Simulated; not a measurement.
# H2Y2C, PBE: a self-consistent calculation at fixed positions

Program: an electronic-structure code (development build), plane waves with its own PAW datasets. The cell is strained, with displaced atoms. It was generated, and needn't be a real material.

## Input

Lengths are in Å, energies in eV and positions fractional. Keys for the starting density, mixing and convergence are left out.

```yaml
crystal:
  lattice:
    - [1.819102, 3.227064, -0.028983]
    - [-1.838108, 3.238037, -0.057938]
    - [0.047502, -0.08233, 5.940503]
  atoms:
    - { symbol: H, position: [0.340885, 0.30445, 0.635455] }
    - { symbol: H, position: [0.591418, 0.75975, 0.396727] }
    - { symbol: "Y", position: [0.297185, 0.362235, 0.235467] }
    - { symbol: "Y", position: [0.722015, 0.627679, 0.781095] }
    - { symbol: C, position: [0.052416, 0.9771, 0.999803] }
kpoints:
  mp_grid: { grid: [6, 6, 3], shift: [0.0, 0.5, 0.0] }
magnetization:
  spin_polarized: false
scf:
  occupations: { method: fermi_dirac }
  lower_state_search: "off"
hamiltonian:
  pseudopotentials: { kind: paw }
  xc: pbe
basis:
  ecutwfc: 420
```

## Result

- Free energy: -7982.4368 eV per cell, -1596.4874 eV per atom (its zero depends on the PAW datasets)
- Energy extrapolated to zero smearing: -7982.4266 eV per cell
- Valence electrons: 28
- k-points at the start of the run: 54
- Spin: not polarised

Electrons near each atom are the smooth valence density's integral over a sphere (radii in Å: H 0.66, Y 1.40, C 1.06). The spheres may overlap, only waves up to 11 Å⁻¹ are summed, and the values aren't ionic charges.

| Atom | Electrons |
|---|---|
| H 1 | 0.68 |
| H 2 | 0.67 |
| Y 3 | 8.94 |
| Y 4 | 8.97 |
| C 5 | 3.65 |

Long-wave Fourier components of the smooth valence density, as its integral over the cell times exp(-iG·r), in electrons:

| h k l | d, Å | Re | Im |
|---|---|---|---|
| 0 0 1 | 5.938 | 4.89 | 0.03 |
| 1 1 0 | 3.232 | -4.79 | -0.34 |
| 0 1 0 | 3.190 | -5.19 | 0.22 |
| 1 0 0 | 3.175 | -1.25 | -0.99 |
| 0 0 2 | 2.969 | -7.42 | 1.01 |
| 1 1 -1 | 2.872 | -5.19 | -0.49 |
| 0 1 -1 | 2.843 | 7.76 | 0.95 |
| 1 1 1 | 2.807 | 9.29 | -1.02 |
| 1 0 1 | 2.800 | -5.98 | 0.53 |
| 1 0 -1 | 2.800 | 11.3 | -0.82 |
| 0 1 1 | 2.779 | -4.65 | 0.14 |
| 1 1 -2 | 2.217 | 2.64 | -0.30 |
| 0 1 -2 | 2.204 | 8.29 | 1.00 |
| 1 0 2 | 2.169 | 0.15 | -0.42 |

This state isn't known to be the ground state.
